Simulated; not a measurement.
# YbOs2Si2, PBE: a self-consistent calculation at fixed positions

Program: an electronic-structure code (development build), plane waves with its own PAW datasets. The cell is strained, with displaced atoms. It was generated, and needn't be a real material.

## Input

Lengths are in Å, energies in eV and positions fractional. Keys for the starting density, mixing and convergence are left out.

```yaml
crystal:
  lattice:
    - [0.067337, 4.14271, 0.06683]
    - [4.163722, 0.067337, 0.043744]
    - [2.064422, 2.026944, -4.811808]
  atoms:
    - { symbol: Yb, position: [0.998585, 0.966222, 0.97258] }
    - { symbol: Os, position: [0.654002, 0.253895, 0.561681] }
    - { symbol: Os, position: [0.267194, 0.737094, 0.477892] }
    - { symbol: Si, position: [0.389575, 0.399903, 0.216904] }
    - { symbol: Si, position: [0.637206, 0.665079, 0.717653] }
kpoints:
  mp_grid: { grid: [5, 5, 4], shift: [0.0, 0.0, 0.0] }
magnetization:
  spin_polarized: false
scf:
  occupations: { method: fermi_dirac }
  lower_state_search: "off"
hamiltonian:
  pseudopotentials: { kind: paw }
  xc: pbe
basis:
  ecutwfc: 420
```

## Result

- Free energy: -37836.5757 eV per cell, -7567.3151 eV per atom (its zero depends on the PAW datasets)
- Energy extrapolated to zero smearing: -37836.4869 eV per cell
- Valence electrons: 64
- k-points at the start of the run: 51
- Spin: not polarised

Electrons near each atom are the smooth valence density's integral over a sphere (radii in Å: Yb 1.40, Os 1.40, Si 1.40). The spheres may overlap, only waves up to 11 Å⁻¹ are summed, and the values aren't ionic charges.

| Atom | Electrons |
|---|---|
| Yb 1 | 22.12 |
| Os 2 | 15.29 |
| Os 3 | 15.18 |
| Si 4 | 3.81 |
| Si 5 | 4.58 |

Long-wave Fourier components of the smooth valence density, as its integral over the cell times exp(-iG·r), in electrons:

| h k l | d, Å | Re | Im |
|---|---|---|---|
| 0 0 1 | 4.864 | -4.51 | 6.60 |
| 0 1 0 | 3.854 | 14.6 | 4.43 |
| 1 0 0 | 3.853 | 8.31 | -1.54 |
| 0 1 1 | 3.798 | 21.4 | 6.31 |
| 1 0 1 | 3.766 | 17.6 | 3.24 |
| 1 1 1 | 2.983 | -0.68 | 3.33 |
| 1 -1 0 | 2.889 | 1.99 | -6.52 |
| 1 0 -1 | 2.593 | 23.9 | 0.59 |
| 1 1 0 | 2.586 | 28.5 | 7.26 |
| 0 1 -1 | 2.583 | 12.6 | -0.24 |
| 0 1 2 | 2.533 | 5.29 | 9.67 |
| 1 0 2 | 2.514 | 16.9 | 5.30 |
| 1 1 2 | 2.502 | 26.4 | 8.19 |
| 1 -1 -1 | 2.493 | 24.2 | -1.52 |

This state isn't known to be the ground state.
